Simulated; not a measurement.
# Co9Ho3, PBEsol +U: a self-consistent calculation at fixed positions

Program: an electronic-structure code (development build), plane waves with its own PAW datasets. The cell is a known structure type with other elements put in, then strained and with its atoms displaced. It was generated, and needn't be a real material.

## Input

Lengths are in Å, energies in eV and positions fractional. Keys for the starting density, mixing and convergence are left out.

```yaml
crystal:
  lattice:
    - [5.102297, -0.032429, 0.077317]
    - [-2.579233, 4.230553, -0.175377]
    - [-2.436793, 1.168382, 8.176992]
  atoms:
    - { symbol: Co, position: [0.524879, 0.515422, 0.496098] }
    - { symbol: Co, position: [0.594158, 0.406546, 0.240115] }
    - { symbol: Co, position: [0.574319, 0.937732, 0.246151] }
    - { symbol: Co, position: [0.078179, 0.434198, 0.222399] }
    - { symbol: Co, position: [0.39611, 0.598785, 0.750664] }
    - { symbol: Co, position: [0.940092, 0.572693, 0.77255] }
    - { symbol: Co, position: [0.402907, 0.074025, 0.752914] }
    - { symbol: Ho, position: [0.987176, 0.001838, 0.998656] }
    - { symbol: Ho, position: [0.135215, 0.854087, 0.432064] }
    - { symbol: Ho, position: [0.874254, 0.159142, 0.574565] }
    - { symbol: Co, position: [0.347103, 0.665669, 0.998228] }
    - { symbol: Co, position: [0.665874, 0.322816, 0.007745] }
kpoints:
  mp_grid: { grid: [4, 4, 3], shift: [0.0, 0.5, 0.0] }
magnetization:
  spin_polarized: false
scf:
  occupations: { method: fermi_dirac, width: 0.0112 }
hamiltonian:
  pseudopotentials: { kind: paw }
  xc: pbesol
  hubbard:
    projectors: all-electron-ortho-atomic
    sites: [{ species: Co, l: d, u: 2.48, j: 0.69 }]
basis:
  ecutwfc: 420
```

## Result

- Free energy: -79438.7942 eV per cell, -6619.8995 eV per atom (its zero depends on the PAW datasets)
- Energy extrapolated to zero smearing: -79438.7596 eV per cell
- Valence electrons: 216
- k-points at the start of the run: 24
- Spin: not polarised

Electrons near each atom are the smooth valence density's integral over a sphere (radii in Å: Co 1.39, Ho 1.40). The spheres may overlap, only waves up to 11 Å⁻¹ are summed, and the values aren't ionic charges.

| Atom | Electrons |
|---|---|
| Co 1 | 16.70 |
| Co 2 | 16.88 |
| Co 3 | 16.89 |
| Co 4 | 16.85 |
| Co 5 | 16.83 |
| Co 6 | 16.85 |
| Co 7 | 16.84 |
| Ho 8 | 19.00 |
| Ho 9 | 19.08 |
| Ho 10 | 19.11 |
| Co 11 | 16.87 |
| Co 12 | 16.85 |

Eigenvalues of the Hubbard occupation matrices (for one spin):

- Co 1 3d: 0.71 0.74 0.83 0.83 0.85
- Co 2 3d: 0.71 0.75 0.79 0.84 0.86
- Co 3 3d: 0.73 0.74 0.79 0.84 0.85
- Co 4 3d: 0.72 0.74 0.79 0.84 0.86
- Co 5 3d: 0.72 0.75 0.81 0.83 0.85
- Co 6 3d: 0.72 0.75 0.79 0.83 0.85
- Co 7 3d: 0.73 0.74 0.80 0.84 0.84
- Co 11 3d: 0.73 0.74 0.82 0.83 0.84
- Co 12 3d: 0.73 0.74 0.82 0.83 0.84

Long-wave Fourier components of the smooth valence density, as its integral over the cell times exp(-iG·r), in electrons:

| h k l | d, Å | Re | Im |
|---|---|---|---|
| 0 0 1 | 8.246 | 7.42 | 0.01 |
| 1 -1 -1 | 4.275 | -12.6 | 3.28 |
| 1 0 0 | 4.269 | -13.3 | -0.46 |
| 1 -1 0 | 4.210 | -15.3 | 1.00 |
| 0 1 0 | 4.192 | -16.7 | -0.07 |
| 0 0 2 | 4.123 | -5.11 | -3.66 |
| 1 0 -1 | 4.104 | -12.3 | -3.23 |
| 0 1 1 | 3.910 | -9.72 | -1.54 |
| 0 1 -1 | 3.585 | 1.56 | -2.62 |
| 1 0 1 | 3.540 | 7.72 | 4.01 |
| 1 -1 -2 | 3.483 | 7.18 | -0.45 |
| 1 -1 1 | 3.380 | -5.19 | 3.48 |
| 1 0 -2 | 3.274 | 4.87 | 6.24 |
| 0 1 2 | 3.111 | -4.20 | 3.10 |

This state isn't known to be the ground state.
